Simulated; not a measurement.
# ZnCrS6Sr2, a composed functional: a self-consistent calculation at fixed positions

Program: an electronic-structure code (development build), plane waves with its own PAW datasets. The cell is a known structure type with other elements put in, at an estimated volume. It was generated, and needn't be a real material.

## Input

Lengths are in Å, energies in eV and positions fractional. Keys for the starting density, mixing and convergence are left out.

```yaml
crystal:
  lattice:
    - [0.0, 4.689009, 4.689009]
    - [4.689009, 0.0, 4.689009]
    - [4.689009, 4.689009, 0.0]
  atoms:
    - { symbol: Zn, position: [0.5, 0.5, 0.5] }
    - { symbol: Cr, position: [0.0, 0.0, 0.0] }
    - { symbol: S, position: [0.725, 0.275, 0.275] }
    - { symbol: S, position: [0.275, 0.725, 0.275] }
    - { symbol: S, position: [0.275, 0.725, 0.725] }
    - { symbol: S, position: [0.725, 0.275, 0.725] }
    - { symbol: S, position: [0.275, 0.275, 0.725] }
    - { symbol: S, position: [0.725, 0.725, 0.275] }
    - { symbol: Sr, position: [0.25, 0.25, 0.25] }
    - { symbol: Sr, position: [0.75, 0.75, 0.75] }
kpoints:
  mp_grid: { grid: [2, 2, 2], shift: [0, 0, 0] }
magnetization:
  spin_polarized: false
scf:
  occupations: { method: cold, width: 0.0303 }
hamiltonian:
  pseudopotentials: { kind: paw }
  xc:
    exchange: pbe
    correlation: pbe
    exx: { coeff: 0.14, omega: 0.112 }
basis:
  ecutwfc: 420
```

## Result

The hybrid ran on the mesh above. Its free energy and density were then corrected to a 4×4×4 mesh, by adding the change that a PBE run showed between the two meshes.

- Free energy: -19203.4432 eV per cell, -1920.3443 eV per atom (its zero depends on the PAW datasets)
- Valence electrons: 82
- k-points at the start of the run: 3
- Spin: not polarised

Electrons near each atom are the smooth valence density's integral over a sphere (radii in Å: Zn 1.40, Cr 1.40, S 1.32, Sr 1.40). The spheres may overlap, only waves up to 11 Å⁻¹ are summed, and the values aren't ionic charges.

| Atom | Electrons |
|---|---|
| Zn 1 | 13.04 |
| Cr 2 | 12.92 |
| S 3 | 5.39 |
| S 4 | 5.39 |
| S 5 | 5.39 |
| S 6 | 5.39 |
| S 7 | 5.39 |
| S 8 | 5.39 |
| Sr 9 | 7.92 |
| Sr 10 | 7.92 |

Long-wave Fourier components of the smooth valence density, as its integral over the cell times exp(-iG·r), in electrons:

| h k l | d, Å | Re | Im |
|---|---|---|---|
| 0 0 1 | 5.414 | -2.81 | 0.00 |
| 0 1 0 | 5.414 | -2.81 | 0.00 |
| 1 0 0 | 5.414 | -2.81 | 0.00 |
| 1 1 1 | 5.414 | -2.81 | 0.00 |
| 0 1 1 | 4.689 | 17.0 | 0.00 |
| 1 0 1 | 4.689 | 17.0 | 0.00 |
| 1 1 0 | 4.689 | 17.0 | 0.00 |
| 0 1 -1 | 3.316 | 23.2 | 0.00 |
| 1 0 -1 | 3.316 | 23.2 | 0.00 |
| 1 1 2 | 3.316 | 23.2 | 0.00 |
| 1 -1 0 | 3.316 | 23.2 | 0.00 |
| 1 2 1 | 3.316 | 23.2 | 0.00 |
| 2 1 1 | 3.316 | 23.2 | 0.00 |
| 0 1 2 | 2.828 | 1.45 | 0.00 |

This state isn't known to be the ground state.
